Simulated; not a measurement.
# Be16O16, PBE +U: a self-consistent calculation at fixed positions

Program: an electronic-structure code (development build), plane waves with its own PAW datasets. The cell is a slab in vacuum. It was generated, and needn't be a real material.

## Input

Lengths are in Å, energies in eV and positions fractional. Keys for the starting density, mixing and convergence are left out.

```yaml
crystal:
  lattice:
    - [10.77263713, 0.0, 0.0]
    - [-5.38631857, 9.32937742, 0.0]
    - [0.0, 0.0, 12.0]
  atoms:
    - { symbol: Be, position: [0.012859124, 0.006429562, 0.5] }
    - { symbol: Be, position: [0.0, 0.25, 0.5] }
    - { symbol: Be, position: [0.0, 0.5, 0.5] }
    - { symbol: Be, position: [0.0, 0.75, 0.5] }
    - { symbol: Be, position: [0.25, 0.0, 0.5] }
    - { symbol: Be, position: [0.25, 0.25, 0.5] }
    - { symbol: Be, position: [0.25, 0.5, 0.5] }
    - { symbol: Be, position: [0.25, 0.75, 0.5] }
    - { symbol: Be, position: [0.5, 0.0, 0.5] }
    - { symbol: Be, position: [0.5, 0.25, 0.5] }
    - { symbol: Be, position: [0.5, 0.5, 0.5] }
    - { symbol: Be, position: [0.5, 0.75, 0.5] }
    - { symbol: Be, position: [0.743570438, 0.006429562, 0.5] }
    - { symbol: Be, position: [0.75, 0.25, 0.5] }
    - { symbol: Be, position: [0.75, 0.5, 0.5] }
    - { symbol: Be, position: [0.743570438, 0.737140876, 0.5] }
    - { symbol: O, position: [0.083333333, 0.166666667, 0.5] }
    - { symbol: O, position: [0.083333333, 0.416666667, 0.5] }
    - { symbol: O, position: [0.083333333, 0.666666667, 0.5] }
    - { symbol: O, position: [0.083333333, 0.916666667, 0.5] }
    - { symbol: O, position: [0.333333333, 0.166666667, 0.5] }
    - { symbol: O, position: [0.333333333, 0.416666667, 0.5] }
    - { symbol: O, position: [0.333333333, 0.666666667, 0.5] }
    - { symbol: O, position: [0.333333333, 0.916666667, 0.5] }
    - { symbol: O, position: [0.583333333, 0.166666667, 0.5] }
    - { symbol: O, position: [0.583333333, 0.416666667, 0.5] }
    - { symbol: O, position: [0.583333333, 0.666666667, 0.5] }
    - { symbol: O, position: [0.583333333, 0.916666667, 0.5] }
    - { symbol: O, position: [0.833333333, 0.166666667, 0.5] }
    - { symbol: O, position: [0.833333333, 0.416666667, 0.5] }
    - { symbol: O, position: [0.833333333, 0.666666667, 0.5] }
    - { symbol: O, position: [0.833333333, 0.916666667, 0.5], spin: 1.0 }
kpoints:
  mp_grid: { grid: [2, 2, 1], shift: [0.0, 0.0, 0.0] }
magnetization:
  spin_polarized: true
scf:
  occupations: { method: fermi_dirac }
hamiltonian:
  pseudopotentials: { kind: paw }
  xc: pbe
  hubbard:
    projectors: all-electron-ortho-atomic
    sites: [{ species: O, l: p, u_eff: 7.76 }]
basis:
  ecutwfc: 420
total_charge: 1
```

## Result

- Free energy: -10581.1738 eV per cell, -330.6617 eV per atom (its zero depends on the PAW datasets)
- Energy extrapolated to zero smearing: -10581.1738 eV per cell
- Valence electrons: 127
- k-points at the start of the run: 2
- Spin: collinear
- Total spin moment of the cell: about 1.0 μB

Electrons near each atom are the smooth valence density's integral over a sphere (radii in Å: Be 1.31, O 0.95). The spheres may overlap, only waves up to 11 Å⁻¹ are summed, and the values aren't ionic charges. The spin moments are the program's own, from other spheres that don't overlap.

| Atom | Electrons | Spin moment, μB |
|---|---|---|
| Be 1 | 4.58 | 0.00 |
| Be 2 | 4.51 | 0.00 |
| Be 3 | 4.51 | 0.00 |
| Be 4 | 4.51 | 0.00 |
| Be 5 | 4.51 | 0.00 |
| Be 6 | 4.51 | 0.00 |
| Be 7 | 4.51 | 0.00 |
| Be 8 | 4.51 | 0.00 |
| Be 9 | 4.51 | 0.00 |
| Be 10 | 4.50 | 0.00 |
| Be 11 | 4.51 | 0.00 |
| Be 12 | 4.51 | 0.00 |
| Be 13 | 4.58 | 0.00 |
| Be 14 | 4.51 | 0.00 |
| Be 15 | 4.51 | 0.00 |
| Be 16 | 4.58 | 0.00 |
| O 17 | 6.00 | 0.00 |
| O 18 | 5.98 | 0.00 |
| O 19 | 5.98 | 0.00 |
| O 20 | 6.00 | 0.00 |
| O 21 | 5.98 | 0.00 |
| O 22 | 5.98 | 0.00 |
| O 23 | 5.98 | 0.00 |
| O 24 | 5.98 | 0.00 |
| O 25 | 5.98 | 0.00 |
| O 26 | 5.98 | 0.00 |
| O 27 | 6.00 | 0.00 |
| O 28 | 6.00 | 0.00 |
| O 29 | 6.00 | 0.00 |
| O 30 | 5.98 | 0.00 |
| O 31 | 6.00 | 0.00 |
| O 32 | 5.57 | 0.69 |

Long-wave Fourier components of the smooth valence density, as its integral over the cell times exp(-iG·r), in electrons:

| h k l | d, Å | Re | Im |
|---|---|---|---|
| 0 0 1 | 12.000 | -123 | 0.00 |
| 0 1 0 | 9.329 | -0.56 | -0.37 |
| 1 0 0 | 9.329 | -0.37 | -0.56 |
| 1 -1 0 | 9.329 | -0.56 | -0.37 |
| 0 1 1 | 7.365 | 0.51 | 0.34 |
| 0 1 -1 | 7.365 | 0.51 | 0.34 |
| 1 -1 1 | 7.365 | 0.51 | 0.34 |
| 1 -1 -1 | 7.365 | 0.51 | 0.34 |
| 1 0 1 | 7.365 | 0.34 | 0.51 |
| 1 0 -1 | 7.365 | 0.34 | 0.51 |
| 0 0 2 | 6.000 | 113 | 0.00 |
| 1 1 0 | 5.386 | 0.00 | -0.70 |
| 1 -2 0 | 5.386 | -0.70 | 0.00 |
| 2 -1 0 | 5.386 | 0.00 | -0.70 |

This state isn't known to be the ground state.
